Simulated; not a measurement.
# MoBi, a composed functional: a self-consistent calculation at fixed positions

Program: an electronic-structure code (development build), plane waves with its own PAW datasets. The cell is a known structure type with other elements put in, at an estimated volume. It was generated, and needn't be a real material.

## Input

Lengths are in Å, energies in eV and positions fractional. Keys for the starting density, mixing and convergence are left out.

```yaml
crystal:
  lattice:
    - [3.61259773, 0.0, 0.0]
    - [-1.80629936, 3.12860195, 0.0]
    - [0.0, 0.0, 3.57673004]
  atoms:
    - { symbol: Mo, position: [0.0, 0.0, 0.0], spin: 2.0 }
    - { symbol: Bi, position: [0.3333, 0.6667, 0.5] }
kpoints:
  mp_grid: { grid: [6, 6, 5], shift: [0, 0, 0] }
magnetization:
  spin_polarized: true
scf:
  occupations: { method: fermi_dirac }
hamiltonian:
  pseudopotentials: { kind: paw }
  xc: { preset: r2scan0, exx: 0.188 }
basis:
  ecutwfc: 500
```

## Result

- Free energy: -17374.1753 eV per cell, -8687.0876 eV per atom (its zero depends on the PAW datasets)
- Energy extrapolated to zero smearing: -17374.1702 eV per cell
- Valence electrons: 29
- k-points at the start of the run: 39
- Spin: collinear
- Total spin moment of the cell: about 0.1 μB

Electrons near each atom are the smooth valence density's integral over a sphere (radii in Å: Mo 1.40, Bi 1.40). The spheres may overlap, only waves up to 11 Å⁻¹ are summed, and the values aren't ionic charges. The spin moments are the program's own, from other spheres that don't overlap.

| Atom | Electrons | Spin moment, μB |
|---|---|---|
| Mo 1 | 12.71 | 0.15 |
| Bi 2 | 13.22 | -0.01 |

Long-wave Fourier components of the smooth valence density, as its integral over the cell times exp(-iG·r), in electrons:

| h k l | d, Å | Re | Im |
|---|---|---|---|
| 0 0 1 | 3.577 | -0.23 | 0.00 |
| 1 -1 0 | 3.129 | 3.90 | 7.11 |
| 0 1 0 | 3.129 | 3.90 | 7.12 |
| 1 0 0 | 3.129 | 3.90 | -7.12 |
| 1 -1 1 | 2.355 | 8.53 | -5.02 |
| 1 -1 -1 | 2.355 | 8.53 | -5.02 |
| 0 1 1 | 2.355 | 8.53 | -5.02 |
| 0 1 -1 | 2.355 | 8.53 | -5.02 |
| 1 0 1 | 2.355 | 8.53 | 5.02 |
| 1 0 -1 | 2.355 | 8.53 | 5.02 |
| 1 -2 0 | 1.806 | 7.08 | 0.00 |
| 2 -1 0 | 1.806 | 7.08 | 0.00 |
| 1 1 0 | 1.806 | 7.08 | 0.00 |
| 0 0 2 | 1.788 | 6.80 | 0.00 |

This state isn't known to be the ground state.
